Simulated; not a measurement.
# Cu3S3, HSE06: a self-consistent calculation at fixed positions

Program: an electronic-structure code (development build), plane waves with its own PAW datasets. The cell is a known structure type with other elements put in, at an estimated volume. It was generated, and needn't be a real material.

## Input

Lengths are in Å, energies in eV and positions fractional. Keys for the starting density, mixing and convergence are left out.

```yaml
crystal:
  lattice:
    - [5.85747422, 0.0, 0.0]
    - [-2.62273632, 5.23748498, 0.0]
    - [-2.62273632, -4.24657527, 3.06559854]
  atoms:
    - { symbol: Cu, position: [0.0, 0.33, 0.0], spin: 1.0 }
    - { symbol: Cu, position: [0.0, 0.0, 0.33], spin: 1.0 }
    - { symbol: Cu, position: [0.33, 0.0, 0.0], spin: 1.0 }
    - { symbol: S, position: [0.7, 0.7, 0.43] }
    - { symbol: S, position: [0.43, 0.7, 0.7] }
    - { symbol: S, position: [0.7, 0.43, 0.7] }
kpoints:
  mp_grid: { grid: [4, 4, 4], shift: [0, 0, 0] }
magnetization:
  spin_polarized: true
scf:
  occupations: { method: fermi_dirac, width: 0.0366 }
hamiltonian:
  pseudopotentials: { kind: paw }
  xc: hse06
basis:
  ecutwfc: 420
```

## Result

The hybrid ran on the mesh above. Its free energy and density were then corrected to a 6×6×6 mesh, by adding the change that a PBE run showed between the two meshes.

- Free energy: -22578.4635 eV per cell, -3763.0772 eV per atom (its zero depends on the PAW datasets)
- Valence electrons: 75
- k-points at the start of the run: 13
- Spin: collinear
- Total spin moment of the cell: about 0.7 μB

Electrons near each atom are the smooth valence density's integral over a sphere (radii in Å: Cu 1.40, S 1.32). The spheres may overlap, only waves up to 11 Å⁻¹ are summed, and the values aren't ionic charges. The spin moments are the program's own, from other spheres that don't overlap.

| Atom | Electrons | Spin moment, μB |
|---|---|---|
| Cu 1 | 18.62 | 0.06 |
| Cu 2 | 18.62 | 0.06 |
| Cu 3 | 18.62 | 0.06 |
| S 4 | 5.39 | 0.12 |
| S 5 | 5.39 | 0.12 |
| S 6 | 5.39 | 0.12 |

Long-wave Fourier components of the smooth valence density, as the integral over the cell of the density times exp(-iG·r), in electrons:

| h k l | d, Å | Re | Im |
|---|---|---|---|
| 1 0 -1 | 4.984 | 3.91 | 0.00 |
| 1 -1 0 | 4.984 | 3.91 | 0.00 |
| 0 1 -1 | 4.984 | 3.91 | 0.00 |
| 0 0 1 | 3.066 | 18.3 | -8.92 |
| 0 1 0 | 3.066 | 18.3 | -8.92 |
| 1 0 0 | 3.066 | 18.3 | -8.92 |
| 2 -1 -1 | 2.877 | -24.3 | 31.8 |
| 1 1 -2 | 2.877 | -24.3 | -31.8 |
| 1 -2 1 | 2.877 | -24.3 | -31.8 |
| 1 -1 -1 | 2.611 | -21.3 | 13.3 |
| 1 1 -1 | 2.611 | -21.3 | -13.3 |
| 1 -1 1 | 2.611 | -21.3 | -13.3 |
| 2 0 -2 | 2.492 | -2.59 | 0.00 |
| 2 -2 0 | 2.492 | -2.59 | 0.00 |

This state isn't known to be the ground state. The atoms' spin moments are those before the correction to the finer mesh.
